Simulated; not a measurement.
# CePd2Ga2, LDA with spin-orbit coupling: a self-consistent calculation at fixed positions

Program: an electronic-structure code (development build), plane waves with its own PAW datasets. The cell is a known structure type with other elements put in, at an estimated volume. It was generated, and needn't be a real material.

## Input

Lengths are in Å, energies in eV and positions fractional. Keys for the starting density, mixing and convergence are left out.

```yaml
crystal:
  lattice:
    - [0.0, 4.21075219, 0.0]
    - [4.21075219, 0.0, 0.0]
    - [2.10537609, 2.10537609, -5.19928484]
  atoms:
    - { symbol: Ce, position: [0.0, 0.0, 0.0], spin: 1, spin_axis: [-0.76737, 0.17413, -0.61711] }
    - { symbol: Pd, position: [0.75, 0.25, 0.5], spin: 1, spin_axis: [-0.76737, 0.17413, -0.61711] }
    - { symbol: Pd, position: [0.25, 0.75, 0.5], spin: 1, spin_axis: [-0.76737, 0.17413, -0.61711] }
    - { symbol: Ga, position: [0.3814, 0.3814, 0.2372] }
    - { symbol: Ga, position: [0.6186, 0.6186, 0.7628] }
kpoints:
  mp_grid: { grid: [5, 5, 4], shift: [0.0, 0.0, 0.0] }
magnetization:
  noncollinear: true
  spin_orbit: true
scf:
  occupations: { method: fermi_dirac }
hamiltonian:
  pseudopotentials: { kind: paw_fr }
  xc: lda
basis:
  ecutwfc: 420
```

## Result

- Free energy: -27514.2557 eV per cell, -5502.8511 eV per atom (its zero depends on the PAW datasets)
- Energy extrapolated to zero smearing: -27514.1083 eV per cell
- Valence electrons: 74
- k-points at the start of the run: 51
- Spin: spinor wavefunctions
- Total spin moment of the cell: about (0.2, 0.1, -0.5) μB

Electrons near each atom are the smooth valence density's integral over a sphere (radii in Å: Ce 1.40, Pd 1.40, Ga 1.40). The spheres may overlap, only waves up to 11 Å⁻¹ are summed, and the values aren't ionic charges. The spin moments are the program's own, under a smooth weight round each atom that overlaps its neighbours', so an atom can show some of a neighbour's spin and they needn't add up to the total.

| Atom | Electrons | Spin moment (x, y, z), μB |
|---|---|---|
| Ce 1 | 9.27 | 0.15, 0.12, -0.39 |
| Pd 2 | 17.48 | 0.00, 0.00, -0.01 |
| Pd 3 | 17.48 | 0.00, 0.00, -0.01 |
| Ga 4 | 12.43 | 0.00, 0.00, -0.01 |
| Ga 5 | 12.43 | 0.00, 0.00, -0.01 |

Long-wave Fourier components of the smooth valence density, as its integral over the cell times exp(-iG·r), in electrons:

| h k l | d, Å | Re | Im |
|---|---|---|---|
| 0 0 1 | 5.199 | -20.6 | 0.00 |
| 0 1 0 | 3.903 | -8.61 | 0.00 |
| 1 0 0 | 3.903 | -8.61 | 0.00 |
| 0 1 1 | 3.903 | -8.61 | 0.00 |
| 1 0 1 | 3.903 | -8.61 | 0.00 |
| 1 1 1 | 2.978 | -0.59 | 0.00 |
| 1 -1 0 | 2.978 | -0.59 | 0.00 |
| 0 1 -1 | 2.676 | 14.1 | 0.00 |
| 1 0 -1 | 2.676 | 14.1 | 0.00 |
| 0 1 2 | 2.676 | 14.1 | 0.00 |
| 1 0 2 | 2.676 | 14.1 | 0.00 |
| 0 0 2 | 2.600 | 7.29 | 0.00 |
| 1 1 0 | 2.584 | 25.0 | 0.00 |
| 1 -1 1 | 2.584 | 25.0 | 0.00 |

This state isn't known to be the ground state. An open f shell has many self-consistent states, and a run often ends in a higher one.
